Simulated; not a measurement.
# Mo10B4Si2, a composed functional: a self-consistent calculation at fixed positions

Program: an electronic-structure code (development build), plane waves with its own PAW datasets. The cell is strained, with displaced atoms. It was generated, and needn't be a real material.

## Input

Lengths are in Å, energies in eV and positions fractional. Keys for the starting density, mixing and convergence are left out.

```yaml
crystal:
  lattice:
    - [0.014418, 5.952555, -0.025369]
    - [5.958603, 0.014418, -0.043488]
    - [3.026486, 3.006806, -5.405483]
  atoms:
    - { symbol: Mo, position: [0.814506, 0.289552, 0.752646] }
    - { symbol: Mo, position: [0.308697, 0.476853, 0.714738] }
    - { symbol: Mo, position: [0.448051, 0.996126, 0.754378] }
    - { symbol: Mo, position: [0.92161, 0.770658, 0.726772] }
    - { symbol: Mo, position: [0.710745, 0.529372, 0.252136] }
    - { symbol: Mo, position: [0.16781, 0.661935, 0.308626] }
    - { symbol: Mo, position: [0.038687, 0.211724, 0.280928] }
    - { symbol: Mo, position: [0.532511, 0.032994, 0.280428] }
    - { symbol: Mo, position: [0.979297, 0.939994, 0.039352] }
    - { symbol: Mo, position: [0.491716, 0.517779, 0.988274] }
    - { symbol: B, position: [0.870952, 0.362176, 0.007458] }
    - { symbol: B, position: [0.386437, 0.127535, 0.006702] }
    - { symbol: B, position: [0.095049, 0.594948, 0.007894] }
    - { symbol: B, position: [0.606959, 0.910601, 0.96631] }
    - { symbol: Si, position: [0.250281, 0.269901, 0.510375] }
    - { symbol: Si, position: [0.794907, 0.77254, 0.467748] }
kpoints:
  mp_grid: { grid: [4, 4, 4], shift: [0.5, 0.5, 0.5] }
magnetization:
  spin_polarized: false
scf:
  occupations: { method: fermi_dirac }
  lower_state_search: "off"
hamiltonian:
  pseudopotentials: { kind: paw }
  xc: { exchange: r2scan, correlation: pbe }
basis:
  ecutwfc: 500
```

## Result

- Free energy: -51574.5126 eV per cell, -3223.4070 eV per atom (its zero depends on the PAW datasets)
- Energy extrapolated to zero smearing: -51574.3791 eV per cell
- Valence electrons: 160
- k-points at the start of the run: 32
- Spin: not polarised

Electrons near each atom are the smooth valence density's integral over a sphere (radii in Å: Mo 1.40, B 1.15, Si 1.40). The spheres may overlap, only waves up to 11 Å⁻¹ are summed, and the values aren't ionic charges.

| Atom | Electrons |
|---|---|
| Mo 1 | 13.33 |
| Mo 2 | 12.97 |
| Mo 3 | 13.30 |
| Mo 4 | 13.30 |
| Mo 5 | 13.34 |
| Mo 6 | 13.27 |
| Mo 7 | 13.13 |
| Mo 8 | 12.95 |
| Mo 9 | 13.52 |
| Mo 10 | 13.41 |
| B 11 | 3.46 |
| B 12 | 3.39 |
| B 13 | 3.52 |
| B 14 | 3.59 |
| Si 15 | 4.48 |
| Si 16 | 4.75 |

Long-wave Fourier components of the smooth valence density, as its integral over the cell times exp(-iG·r), in electrons:

| h k l | d, Å | Re | Im |
|---|---|---|---|
| 0 0 1 | 5.370 | 14.1 | -1.37 |
| 0 1 1 | 5.243 | 1.75 | 1.28 |
| 1 0 1 | 5.225 | -3.60 | -0.56 |
| 1 0 0 | 5.188 | 3.03 | 3.38 |
| 0 1 0 | 5.178 | -5.04 | 1.81 |
| 1 1 1 | 4.221 | 2.33 | -2.75 |
| 1 -1 0 | 4.201 | -0.94 | -1.65 |
| 1 1 2 | 3.345 | 20.3 | 1.38 |
| 1 -1 -1 | 3.316 | 11.9 | -2.55 |
| 1 -1 1 | 3.302 | 11.2 | -3.05 |
| 1 1 0 | 3.292 | 3.83 | 6.76 |
| 0 1 2 | 3.089 | 1.94 | 6.14 |
| 1 0 2 | 3.080 | 0.71 | -7.52 |
| 1 0 -1 | 3.057 | -2.69 | 9.32 |

This state isn't known to be the ground state.
